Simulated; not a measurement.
# Sr4Au2N6Cl2, PBE: a self-consistent calculation at fixed positions

Program: an electronic-structure code (development build), plane waves with its own PAW datasets. The cell is a known structure type with other elements put in, then strained and with its atoms displaced. It was generated, and needn't be a real material.

## Input

Lengths are in Å, energies in eV and positions fractional. Keys for the starting density, mixing and convergence are left out.

```yaml
crystal:
  lattice:
    - [3.84199, 0.000413, 0.016385]
    - [0.000413, 3.927245, 0.037026]
    - [0.062947, 0.142247, 15.190912]
  atoms:
    - { symbol: Sr, position: [0.246802, 0.245313, 0.092383] }
    - { symbol: Sr, position: [0.789405, 0.749102, 0.906259] }
    - { symbol: Sr, position: [0.256164, 0.235261, 0.342667] }
    - { symbol: Sr, position: [0.747102, 0.735211, 0.652324] }
    - { symbol: Au, position: [0.77446, 0.748174, 0.212068] }
    - { symbol: Au, position: [0.244154, 0.255841, 0.78993] }
    - { symbol: "N", position: [0.751158, 0.241881, 0.225343] }
    - { symbol: "N", position: [0.255769, 0.758725, 0.227172] }
    - { symbol: "N", position: [0.195925, 0.747381, 0.770539] }
    - { symbol: "N", position: [0.752763, 0.239429, 0.765399] }
    - { symbol: "N", position: [0.771007, 0.770576, 0.075952] }
    - { symbol: "N", position: [0.299262, 0.237684, 0.922368] }
    - { symbol: Cl, position: [0.748984, 0.753423, 0.429998] }
    - { symbol: Cl, position: [0.245169, 0.23887, 0.580099] }
kpoints:
  mp_grid: { grid: [5, 5, 2], shift: [0.0, 0.5, 0.5] }
magnetization:
  spin_polarized: false
scf:
  occupations: { method: fermi_dirac, width: 0.1267 }
  lower_state_search: "off"
hamiltonian:
  pseudopotentials: { kind: paw }
  xc: pbe
basis:
  ecutwfc: 420
```

## Result

- Free energy: -44937.7096 eV per cell, -3209.8364 eV per atom (its zero depends on the PAW datasets)
- Energy extrapolated to zero smearing: -44937.5039 eV per cell
- Valence electrons: 122
- k-points at the start of the run: 25
- Spin: not polarised

Electrons near each atom are the smooth valence density's integral over a sphere (radii in Å: Sr 1.40, Au 1.40, N 1.02, Cl 1.28). The spheres may overlap, only waves up to 11 Å⁻¹ are summed, and the values aren't ionic charges.

| Atom | Electrons |
|---|---|
| Sr 1 | 8.13 |
| Sr 2 | 8.13 |
| Sr 3 | 8.11 |
| Sr 4 | 8.14 |
| Au 5 | 18.72 |
| Au 6 | 18.65 |
| N 7 | 4.91 |
| N 8 | 4.98 |
| N 9 | 4.89 |
| N 10 | 4.92 |
| N 11 | 4.64 |
| N 12 | 4.66 |
| Cl 13 | 6.25 |
| Cl 14 | 6.27 |

Long-wave Fourier components of the smooth valence density, as its integral over the cell times exp(-iG·r), in electrons:

| h k l | d, Å | Re | Im |
|---|---|---|---|
| 0 0 1 | 15.188 | 13.4 | 0.32 |
| 0 0 2 | 7.594 | -35.7 | -0.86 |
| 0 0 3 | 5.063 | -16.8 | 0.85 |
| 0 1 0 | 3.927 | 1.40 | 0.02 |
| 1 0 0 | 3.842 | 4.56 | 0.07 |
| 0 1 1 | 3.819 | 18.4 | -1.98 |
| 0 0 4 | 3.797 | 6.52 | 0.24 |
| 0 1 -1 | 3.784 | -17.5 | 1.13 |
| 1 0 1 | 3.732 | 18.9 | -0.48 |
| 1 0 -1 | 3.717 | -15.8 | -0.68 |
| 0 1 2 | 3.515 | 11.8 | 0.78 |
| 0 1 -2 | 3.462 | -10.4 | 0.39 |
| 1 0 2 | 3.440 | 8.70 | -0.28 |
| 1 0 -2 | 3.417 | -14.6 | 1.22 |

This state isn't known to be the ground state.
